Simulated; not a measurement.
# NiSbTm, a composed functional: a self-consistent calculation at fixed positions

Program: an electronic-structure code (development build), plane waves with its own PAW datasets. The cell is a known structure type with other elements put in, at an estimated volume. It was generated, and needn't be a real material.

## Input

Lengths are in Å, energies in eV and positions fractional. Keys for the starting density, mixing and convergence are left out.

```yaml
crystal:
  lattice:
    - [0.0, 3.13406797, 3.13406797]
    - [3.13406797, 0.0, 3.13406797]
    - [3.13406797, 3.13406797, 0.0]
  atoms:
    - { symbol: Ni, position: [0.25, 0.25, 0.25], spin: 2.0 }
    - { symbol: Sb, position: [0.0, 0.0, 0.0] }
    - { symbol: Tm, position: [0.5, 0.5, 0.5], spin: -2.0 }
kpoints:
  mp_grid: { grid: [5, 5, 5], shift: [0, 0, 0] }
magnetization:
  spin_polarized: true
scf:
  occupations: { method: fermi_dirac, width: 0.0293 }
hamiltonian:
  pseudopotentials: { kind: paw }
  xc: { exchange: pbesol, correlation: pbesol, exx: { coeff: 0.254 } }
basis:
  ecutwfc: 420
```

## Result

- Free energy: -25075.0434 eV per cell, -8358.3478 eV per atom (its zero depends on the PAW datasets)
- Energy extrapolated to zero smearing: -25075.0434 eV per cell
- Valence electrons: 56
- k-points at the start of the run: 10
- Spin: collinear
- Total spin moment of the cell: about -2.0 μB

Electrons near each atom are the smooth valence density's integral over a sphere (radii in Å: Ni 1.38, Sb 1.40, Tm 1.40). The spheres may overlap, only waves up to 11 Å⁻¹ are summed, and the values aren't ionic charges. The spin moments are the program's own, from other spheres that don't overlap.

| Atom | Electrons | Spin moment, μB |
|---|---|---|
| Ni 1 | 17.94 | 0.01 |
| Sb 2 | 13.38 | 0.01 |
| Tm 3 | 20.83 | -2.00 |

Long-wave Fourier components of the smooth valence density, as its integral over the cell times exp(-iG·r), in electrons:

| h k l | d, Å | Re | Im |
|---|---|---|---|
| 0 0 1 | 3.619 | -6.93 | -14.9 |
| 0 1 0 | 3.619 | -6.93 | -14.9 |
| 1 0 0 | 3.619 | -6.93 | -14.9 |
| 1 1 1 | 3.619 | -6.93 | 14.9 |
| 0 1 1 | 3.134 | 11.2 | 0.00 |
| 1 0 1 | 3.134 | 11.2 | 0.00 |
| 1 1 0 | 3.134 | 11.2 | 0.00 |
| 0 1 -1 | 2.216 | 30.5 | 0.00 |
| 1 0 -1 | 2.216 | 30.5 | 0.00 |
| 1 1 2 | 2.216 | 30.5 | 0.00 |
| 1 -1 0 | 2.216 | 30.5 | 0.00 |
| 1 2 1 | 2.216 | 30.5 | 0.00 |
| 2 1 1 | 2.216 | 30.5 | 0.00 |
| 1 1 -1 | 1.890 | -5.39 | -9.93 |

This state isn't known to be the ground state. An open f shell has many self-consistent states, and a run often ends in a higher one.
